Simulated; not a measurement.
# H6Cs2Be2, a composed functional: a self-consistent calculation at fixed positions

Program: an electronic-structure code (development build), plane waves with its own PAW datasets. The cell is disordered. It was generated, and needn't be a real material.

## Input

Lengths are in Å, energies in eV and positions fractional. Keys for the starting density, mixing and convergence are left out.

```yaml
crystal:
  lattice:
    - [7.742664, -1.063977, -0.783219]
    - [0.646437, 4.511572, 0.181898]
    - [-0.278577, 0.208482, 7.189305]
  atoms:
    - { symbol: H, position: [0.713178, 0.106386, 0.486805] }
    - { symbol: H, position: [0.452438, 0.145633, 0.057709] }
    - { symbol: Cs, position: [0.726989, 0.631457, 0.179148] }
    - { symbol: Cs, position: [0.08603, 0.887018, 0.72787] }
    - { symbol: H, position: [0.72011, 0.409343, 0.604565] }
    - { symbol: H, position: [0.497986, 0.144882, 0.654589] }
    - { symbol: H, position: [0.4228, 0.029457, 0.272643] }
    - { symbol: H, position: [0.168796, 0.520659, 0.390888] }
    - { symbol: Be, position: [0.27458, 0.444141, 0.143732] }
    - { symbol: Be, position: [0.156939, 0.936265, 0.235858] }
kpoints:
  mp_grid: { grid: [3, 4, 3], shift: [0.5, 0.5, 0.0] }
magnetization:
  spin_polarized: false
scf:
  occupations: { method: fermi_dirac }
  lower_state_search: "off"
hamiltonian:
  pseudopotentials: { kind: paw }
  xc: { exchange: { rpbe: 0.87, b88: 0.13 }, correlation: pbe }
basis:
  ecutwfc: 420
```

## Result

- Free energy: -11636.8364 eV per cell, -1163.6836 eV per atom (its zero depends on the PAW datasets)
- Energy extrapolated to zero smearing: -11636.7500 eV per cell
- Valence electrons: 28
- k-points at the start of the run: 18
- Spin: not polarised

Electrons near each atom are the smooth valence density's integral over a sphere (radii in Å: H 0.66, Cs 1.40, Be 1.31). The spheres may overlap, only waves up to 11 Å⁻¹ are summed, and the values aren't ionic charges.

| Atom | Electrons |
|---|---|
| H 1 | 0.49 |
| H 2 | 0.51 |
| Cs 3 | 6.69 |
| Cs 4 | 6.69 |
| H 5 | 0.48 |
| H 6 | 0.48 |
| H 7 | 0.51 |
| H 8 | 0.55 |
| Be 9 | 1.18 |
| Be 10 | 1.24 |

Long-wave Fourier components of the smooth valence density, as its integral over the cell times exp(-iG·r), in electrons:

| h k l | d, Å | Re | Im |
|---|---|---|---|
| 1 0 0 | 7.775 | 3.11 | 0.73 |
| 0 0 1 | 7.111 | 0.90 | -2.70 |
| 1 0 -1 | 5.663 | -6.49 | -4.40 |
| 1 0 1 | 4.911 | 3.45 | 5.58 |
| 0 1 0 | 4.552 | 1.46 | 4.92 |
| 0 1 1 | 3.950 | -0.97 | 7.03 |
| 1 1 0 | 3.947 | 0.80 | -0.65 |
| 1 -1 0 | 3.910 | 2.86 | -8.44 |
| 2 0 0 | 3.887 | -3.17 | -6.08 |
| 0 1 -1 | 3.727 | -2.07 | -3.92 |
| 2 0 -1 | 3.635 | -3.11 | -4.98 |
| 1 -1 -1 | 3.625 | 0.63 | 0.79 |
| 0 0 2 | 3.555 | -6.37 | -5.96 |
| 1 1 -1 | 3.476 | 0.79 | -8.35 |

This state isn't known to be the ground state.
